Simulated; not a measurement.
# H3MgK, PBE: a self-consistent calculation at fixed positions

Program: an electronic-structure code (development build), plane waves with its own PAW datasets. The cell is strained, with displaced atoms. It was generated, and needn't be a real material.

## Input

Lengths are in Å, energies in eV and positions fractional. Keys for the starting density, mixing and convergence are left out.

```yaml
crystal:
  lattice:
    - [4.134028, -0.044422, -0.015596]
    - [-0.044422, 4.116545, -0.003673]
    - [-0.015596, -0.003673, 4.163279]
  atoms:
    - { symbol: H, position: [0.989923, 0.506963, 0.495453] }
    - { symbol: H, position: [0.50444, 0.99883, 0.48543] }
    - { symbol: H, position: [0.491161, 0.496407, 0.998281] }
    - { symbol: Mg, position: [0.491335, 0.501497, 0.515558] }
    - { symbol: K, position: [0.982143, 0.007794, 0.000109] }
kpoints:
  mp_grid: { grid: [4, 5, 4], shift: [0.0, 0.5, 0.0] }
magnetization:
  spin_polarized: false
scf:
  occupations: { method: fermi_dirac }
  lower_state_search: "off"
hamiltonian:
  pseudopotentials: { kind: paw }
  xc: pbe
basis:
  ecutwfc: 420
```

## Result

- Free energy: -3510.4349 eV per cell, -702.0870 eV per atom (its zero depends on the PAW datasets)
- Energy extrapolated to zero smearing: -3510.4349 eV per cell
- Valence electrons: 22
- k-points at the start of the run: 42
- Spin: not polarised

Electrons near each atom are the smooth valence density's integral over a sphere (radii in Å: H 0.66, Mg 1.40, K 1.40). The spheres may overlap, only waves up to 11 Å⁻¹ are summed, and the values aren't ionic charges.

| Atom | Electrons |
|---|---|
| H 1 | 0.65 |
| H 2 | 0.65 |
| H 3 | 0.65 |
| Mg 4 | 8.89 |
| K 5 | 7.84 |

Long-wave Fourier components of the smooth valence density, as its integral over the cell times exp(-iG·r), in electrons:

| h k l | d, Å | Re | Im |
|---|---|---|---|
| 0 0 1 | 4.163 | -2.51 | 0.68 |
| 1 0 0 | 4.133 | -2.58 | 0.32 |
| 0 1 0 | 4.116 | -2.56 | -0.21 |
| 1 -1 0 | 2.948 | 11.1 | 1.21 |
| 1 0 -1 | 2.944 | 11.0 | 1.48 |
| 0 1 -1 | 2.930 | 11.1 | 0.39 |
| 0 1 1 | 2.924 | 11.1 | -1.12 |
| 1 0 1 | 2.922 | 11.1 | 0.16 |
| 1 1 0 | 2.885 | 11.0 | 0.68 |
| 1 -1 -1 | 2.411 | -0.47 | -0.41 |
| 1 -1 1 | 2.401 | -0.57 | 1.00 |
| 1 1 -1 | 2.379 | -0.51 | -0.69 |
| 1 1 1 | 2.364 | -0.60 | 0.71 |
| 0 0 2 | 2.082 | 10.5 | -1.02 |

This state isn't known to be the ground state.
